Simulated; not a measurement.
# Yb3Mn6Sb6, r2SCAN +U: a self-consistent calculation at fixed positions

Program: an electronic-structure code (development build), plane waves with its own PAW datasets. The cell is a slab in vacuum. It was generated, and needn't be a real material.

## Input

Lengths are in Å, energies in eV and positions fractional. Keys for the starting density, mixing and convergence are left out.

```yaml
crystal:
  lattice:
    - [8.554013, 0.0, 0.0]
    - [1.316765, -4.316214, 0.0]
    - [0.0, 0.0, 19.60337]
  atoms:
    - { symbol: Yb, position: [0.960567, 0.878744, 0.036672] }
    - { symbol: Yb, position: [0.740451, 0.50056, 0.209623] }
    - { symbol: Yb, position: [0.554822, 0.100688, 0.395959] }
    - { symbol: Mn, position: [0.609987, 0.595582, 0.033073] }
    - { symbol: Mn, position: [0.379907, 0.179218, 0.211673] }
    - { symbol: Mn, position: [0.178697, 0.758509, 0.382846] }
    - { symbol: Mn, position: [0.329047, 0.237403, 0.048154] }
    - { symbol: Mn, position: [0.125394, 0.778993, 0.212255] }
    - { symbol: Mn, position: [0.929983, 0.387674, 0.405276] }
    - { symbol: Sb, position: [0.115463, 0.339597, 0.135267] }
    - { symbol: Sb, position: [0.916171, 0.92351, 0.314828] }
    - { symbol: Sb, position: [0.704289, 0.511248, 0.496614] }
    - { symbol: Sb, position: [0.616956, 0.08821, 0.108121] }
    - { symbol: Sb, position: [0.421052, 0.647487, 0.28551] }
    - { symbol: Sb, position: [0.222943, 0.227149, 0.46015] }
kpoints:
  mp_grid: { grid: [3, 4, 1], shift: [0.5, 0.5, 0.0] }
magnetization:
  spin_polarized: false
scf:
  occupations: { method: fermi_dirac, width: 0.1412 }
hamiltonian:
  pseudopotentials: { kind: paw }
  xc: r2scan
  hubbard:
    projectors: all-electron-ortho-atomic
    sites: [{ species: Yb, l: f, u_eff: 3.47 }]
basis:
  ecutwfc: 500
```

## Result

- Free energy: -103821.5378 eV per cell, -6921.4359 eV per atom (its zero depends on the PAW datasets)
- Energy extrapolated to zero smearing: -103820.4972 eV per cell
- Valence electrons: 252
- k-points at the start of the run: 6
- Spin: not polarised

Electrons near each atom are the smooth valence density's integral over a sphere (radii in Å: Yb 1.40, Mn 1.40, Sb 1.40). The spheres may overlap, only waves up to 11 Å⁻¹ are summed, and the values aren't ionic charges.

| Atom | Electrons |
|---|---|
| Yb 1 | 21.98 |
| Yb 2 | 22.02 |
| Yb 3 | 22.01 |
| Mn 4 | 14.00 |
| Mn 5 | 14.21 |
| Mn 6 | 14.23 |
| Mn 7 | 14.13 |
| Mn 8 | 14.23 |
| Mn 9 | 14.17 |
| Sb 10 | 13.34 |
| Sb 11 | 13.22 |
| Sb 12 | 13.04 |
| Sb 13 | 13.26 |
| Sb 14 | 13.23 |
| Sb 15 | 13.13 |

Eigenvalues of the Hubbard occupation matrices (for one spin):

- Yb 1 4f: 0.99 0.99 1.00 1.00 1.00 1.00 1.00
- Yb 2 4f: 0.99 0.99 0.99 0.99 0.99 1.00 1.00
- Yb 3 4f: 0.99 0.99 0.99 0.99 0.99 1.00 1.00

Long-wave Fourier components of the smooth valence density, as the integral over the cell of the density times exp(-iG·r), in electrons:

| h k l | d, Å | Re | Im |
|---|---|---|---|
| 0 0 1 | 19.603 | 5.58 | -150 |
| 0 0 2 | 9.802 | 17.8 | -3.02 |
| 1 0 0 | 8.182 | -1.53 | 5.66 |
| 1 0 1 | 7.551 | 0.61 | 2.91 |
| 1 0 -1 | 7.551 | 6.34 | -0.01 |
| 0 0 3 | 6.535 | 3.41 | -55.0 |
| 1 0 2 | 6.281 | 6.60 | 10.2 |
| 1 0 -2 | 6.281 | -1.54 | 7.92 |
| 1 0 3 | 5.106 | 2.78 | -3.74 |
| 1 0 -3 | 5.106 | 6.51 | 4.73 |
| 0 0 4 | 4.901 | 14.0 | 9.78 |
| 1 1 0 | 4.381 | -8.40 | 9.31 |
| 0 1 0 | 4.316 | -3.03 | -9.63 |
| 1 1 1 | 4.276 | 9.96 | 17.4 |

This state isn't known to be the ground state. Spin polarisation was switched off, and a magnetic state may lie much lower.
